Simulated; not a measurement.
# SeSr, r2SCAN: a self-consistent calculation at fixed positions

Program: an electronic-structure code (development build), plane waves with its own PAW datasets. The cell is a known structure type with other elements put in, then strained and with its atoms displaced. It was generated, and needn't be a real material.

## Input

Lengths are in Å, energies in eV and positions fractional. Keys for the starting density, mixing and convergence are left out.

```yaml
crystal:
  lattice:
    - [0.009942, 3.071201, 3.176873]
    - [3.206306, 0.045604, 3.141211]
    - [3.163146, 2.99238, 0.088763]
  atoms:
    - { symbol: Se, position: [0.520436, 0.429971, 0.516042] }
    - { symbol: Sr, position: [0.001699, 0.984996, 0.014055] }
kpoints:
  mp_grid: { grid: [5, 5, 5], shift: [0.0, 0.5, 0.0] }
magnetization:
  spin_polarized: false
scf:
  occupations: { method: fermi_dirac, width: 0.0453 }
  lower_state_search: "off"
hamiltonian:
  pseudopotentials: { kind: paw }
  xc: r2scan
basis:
  ecutwfc: 500
```

## Result

- Free energy: -9037.8905 eV per cell, -4518.9453 eV per atom (its zero depends on the PAW datasets)
- Energy extrapolated to zero smearing: -9037.8905 eV per cell
- Valence electrons: 26
- k-points at the start of the run: 63
- Spin: not polarised

Electrons near each atom are the smooth valence density's integral over a sphere (radii in Å: Se 1.40, Sr 1.40). The spheres may overlap, only waves up to 11 Å⁻¹ are summed, and the values aren't ionic charges.

| Atom | Electrons |
|---|---|
| Se 1 | 15.19 |
| Sr 2 | 8.03 |

Long-wave Fourier components of the smooth valence density, as the integral over the cell of the density times exp(-iG·r), in electrons:

| h k l | d, Å | Re | Im |
|---|---|---|---|
| 1 1 1 | 3.634 | -6.40 | -2.61 |
| 1 0 0 | 3.620 | -6.57 | 1.52 |
| 0 1 0 | 3.560 | -5.49 | -4.67 |
| 0 0 1 | 3.496 | -6.55 | 0.73 |
| 0 1 1 | 3.179 | 15.7 | 3.84 |
| 1 1 0 | 3.112 | 15.5 | 3.87 |
| 1 0 1 | 3.007 | 15.3 | -2.96 |
| 1 2 1 | 2.243 | 9.86 | 5.51 |
| 2 1 1 | 2.208 | 11.4 | 0.65 |
| 1 0 -1 | 2.205 | 11.4 | -0.01 |
| 1 -1 0 | 2.197 | 9.99 | -4.86 |
| 1 1 2 | 2.172 | 11.1 | 0.66 |
| 0 1 -1 | 2.120 | 9.62 | 4.70 |
| 1 2 2 | 1.914 | -4.17 | -3.84 |

This state isn't known to be the ground state.
